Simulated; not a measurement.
# Rh3La, PBE: a self-consistent calculation at fixed positions

Program: an electronic-structure code (development build), plane waves with its own PAW datasets. The cell is a known structure type with other elements put in, at an estimated volume. It was generated, and needn't be a real material.

## Input

Lengths are in Å, energies in eV and positions fractional. Keys for the starting density, mixing and convergence are left out.

```yaml
crystal:
  lattice:
    - [3.995156, 0.0, 0.0]
    - [0.0, 3.995156, 0.0]
    - [0.0, 0.0, 3.995156]
  atoms:
    - { symbol: Rh, position: [0.0, 0.5, 0.5] }
    - { symbol: Rh, position: [0.5, 0.0, 0.5] }
    - { symbol: Rh, position: [0.5, 0.5, 0.0] }
    - { symbol: La, position: [0.0, 0.0, 0.0] }
kpoints:
  mp_grid: { grid: [5, 5, 5], shift: [0.0, 0.0, 0.0] }
magnetization:
  spin_polarized: false
scf:
  occupations: { method: fermi_dirac }
  lower_state_search: "off"
hamiltonian:
  pseudopotentials: { kind: paw }
  xc: pbe
basis:
  ecutwfc: 420
```

## Result

- Free energy: -25459.6935 eV per cell, -6364.9234 eV per atom (its zero depends on the PAW datasets)
- Energy extrapolated to zero smearing: -25459.6296 eV per cell
- Valence electrons: 62
- k-points at the start of the run: 10
- Spin: not polarised

Electrons near each atom are the smooth valence density's integral over a sphere (radii in Å: Rh 1.40, La 1.40). The spheres may overlap, only waves up to 11 Å⁻¹ are summed, and the values aren't ionic charges.

| Atom | Electrons |
|---|---|
| Rh 1 | 16.41 |
| Rh 2 | 16.41 |
| Rh 3 | 16.41 |
| La 4 | 8.76 |

Long-wave Fourier components of the smooth valence density, as the integral over the cell of the density times exp(-iG·r), in electrons:

| h k l | d, Å | Re | Im |
|---|---|---|---|
| 0 0 1 | 3.995 | -6.86 | 0.00 |
| 0 1 0 | 3.995 | -6.86 | 0.00 |
| 1 0 0 | 3.995 | -6.86 | 0.00 |
| 0 1 1 | 2.825 | -6.53 | 0.00 |
| 0 1 -1 | 2.825 | -6.53 | 0.00 |
| 1 0 1 | 2.825 | -6.53 | 0.00 |
| 1 0 -1 | 2.825 | -6.53 | 0.00 |
| 1 1 0 | 2.825 | -6.53 | 0.00 |
| 1 -1 0 | 2.825 | -6.53 | 0.00 |
| 1 1 1 | 2.307 | 26.7 | 0.00 |
| 1 1 -1 | 2.307 | 26.7 | 0.00 |
| 1 -1 1 | 2.307 | 26.7 | 0.00 |
| 1 -1 -1 | 2.307 | 26.7 | 0.00 |
| 0 0 2 | 1.998 | 21.3 | 0.00 |

This state isn't known to be the ground state.
